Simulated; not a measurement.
# CaB6, r2SCAN: a self-consistent calculation at fixed positions

Program: an electronic-structure code (development build), plane waves with its own PAW datasets. The cell is disordered. It was generated, and needn't be a real material.

## Input

Lengths are in Å, energies in eV and positions fractional. Keys for the starting density, mixing and convergence are left out.

```yaml
crystal:
  lattice:
    - [4.432003, -0.789639, 0.31109]
    - [-0.623541, 3.923801, 0.153194]
    - [-0.17634, 0.417395, 4.510592]
  atoms:
    - { symbol: Ca, position: [0.934196, 0.146836, 0.546382] }
    - { symbol: B, position: [0.181208, 0.690031, 0.807895] }
    - { symbol: B, position: [0.583322, 0.721976, 0.984615] }
    - { symbol: B, position: [0.126288, 0.018516, 0.064342] }
    - { symbol: B, position: [0.480341, 0.286544, 0.280151] }
    - { symbol: B, position: [0.476277, 0.296493, 0.774669] }
    - { symbol: B, position: [0.41392, 0.717916, 0.403223] }
kpoints:
  mp_grid: { grid: [4, 5, 4], shift: [0.0, 0.5, 0.5] }
magnetization:
  spin_polarized: false
scf:
  occupations: { method: fermi_dirac }
  lower_state_search: "off"
hamiltonian:
  pseudopotentials: { kind: paw }
  xc: r2scan
basis:
  ecutwfc: 500
```

## Result

- Free energy: -2752.6245 eV per cell, -393.2321 eV per atom (its zero depends on the PAW datasets)
- Energy extrapolated to zero smearing: -2752.5966 eV per cell
- Valence electrons: 28
- k-points at the start of the run: 40
- Spin: not polarised

Electrons near each atom are the smooth valence density's integral over a sphere (radii in Å: Ca 1.40, B 1.15). The spheres may overlap, only waves up to 11 Å⁻¹ are summed, and the values aren't ionic charges.

| Atom | Electrons |
|---|---|
| Ca 1 | 8.88 |
| B 2 | 2.59 |
| B 3 | 2.64 |
| B 4 | 2.66 |
| B 5 | 2.70 |
| B 6 | 2.57 |
| B 7 | 2.58 |

Long-wave Fourier components of the smooth valence density, as its integral over the cell times exp(-iG·r), in electrons:

| h k l | d, Å | Re | Im |
|---|---|---|---|
| 0 0 1 | 4.483 | -4.16 | 2.28 |
| 1 0 0 | 4.261 | 1.54 | -0.88 |
| 0 1 0 | 3.720 | 3.62 | -3.91 |
| 1 -1 0 | 3.413 | 2.85 | 4.80 |
| 1 0 1 | 3.189 | -4.57 | 0.05 |
| 0 1 1 | 3.097 | -1.68 | 5.08 |
| 1 0 -1 | 2.997 | -3.68 | -4.42 |
| 1 -1 -1 | 2.836 | 1.59 | -4.93 |
| 0 1 -1 | 2.675 | -2.75 | 4.29 |
| 1 -1 1 | 2.610 | -0.89 | -5.85 |
| 1 1 0 | 2.433 | 5.63 | -1.99 |
| 1 1 1 | 2.268 | -3.80 | 2.47 |
| 0 0 2 | 2.241 | 3.11 | -1.18 |
| 2 -1 0 | 2.184 | -1.65 | 4.20 |

This state isn't known to be the ground state.
